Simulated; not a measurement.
# Sm2O2Cl2, PBE: a self-consistent calculation at fixed positions

Program: an electronic-structure code (development build), plane waves with its own PAW datasets. The cell is disordered. It was generated, and needn't be a real material.

## Input

Lengths are in Å, energies in eV and positions fractional. Keys for the starting density, mixing and convergence are left out.

```yaml
crystal:
  lattice:
    - [5.11526, -0.77311, -0.585608]
    - [-0.020496, 6.073696, 0.863369]
    - [0.666701, -0.103436, 3.704691]
  atoms:
    - { symbol: Sm, position: [0.360217, 0.132106, 0.590788] }
    - { symbol: Sm, position: [0.118892, 0.615569, 0.309609] }
    - { symbol: O, position: [0.614223, 0.741735, 0.020557] }
    - { symbol: O, position: [0.507684, 0.442126, 0.015774] }
    - { symbol: Cl, position: [0.793725, 0.13867, 0.037407] }
    - { symbol: Cl, position: [0.820309, 0.929303, 0.572576] }
kpoints:
  mp_grid: { grid: [4, 3, 5], shift: [0.0, 0.5, 0.5] }
magnetization:
  spin_polarized: false
scf:
  occupations: { method: fermi_dirac }
  lower_state_search: "off"
hamiltonian:
  pseudopotentials: { kind: paw }
  xc: pbe
basis:
  ecutwfc: 420
```

## Result

- Free energy: -19771.1836 eV per cell, -3295.1973 eV per atom (its zero depends on the PAW datasets)
- Energy extrapolated to zero smearing: -19770.3833 eV per cell
- Valence electrons: 58
- k-points at the start of the run: 31
- Spin: not polarised

Electrons near each atom are the smooth valence density's integral over a sphere (radii in Å: Sm 1.40, O 0.95, Cl 1.28). The spheres may overlap, only waves up to 11 Å⁻¹ are summed, and the values aren't ionic charges.

| Atom | Electrons |
|---|---|
| Sm 1 | 13.69 |
| Sm 2 | 13.63 |
| O 3 | 5.41 |
| O 4 | 5.42 |
| Cl 5 | 6.39 |
| Cl 6 | 6.44 |

Long-wave Fourier components of the smooth valence density, as its integral over the cell times exp(-iG·r), in electrons:

| h k l | d, Å | Re | Im |
|---|---|---|---|
| 0 1 0 | 6.003 | 2.59 | 0.64 |
| 1 0 0 | 5.114 | -4.60 | -3.86 |
| 1 -1 0 | 4.280 | -0.26 | -2.17 |
| 0 0 1 | 3.728 | -2.30 | -4.32 |
| 1 1 0 | 3.595 | -5.36 | 13.4 |
| 0 1 1 | 3.359 | 0.45 | 13.6 |
| 1 0 1 | 3.147 | -8.15 | 3.79 |
| 0 1 -1 | 3.005 | -15.7 | -8.51 |
| 0 2 0 | 3.002 | 0.63 | -15.5 |
| 1 0 -1 | 2.894 | -3.71 | 18.3 |
| 1 -1 -1 | 2.833 | 0.17 | -0.07 |
| 1 -2 0 | 2.812 | 12.7 | 1.52 |
| 1 -1 1 | 2.791 | 9.21 | 17.6 |
| 1 1 1 | 2.783 | 17.7 | -10.4 |

This state isn't known to be the ground state.
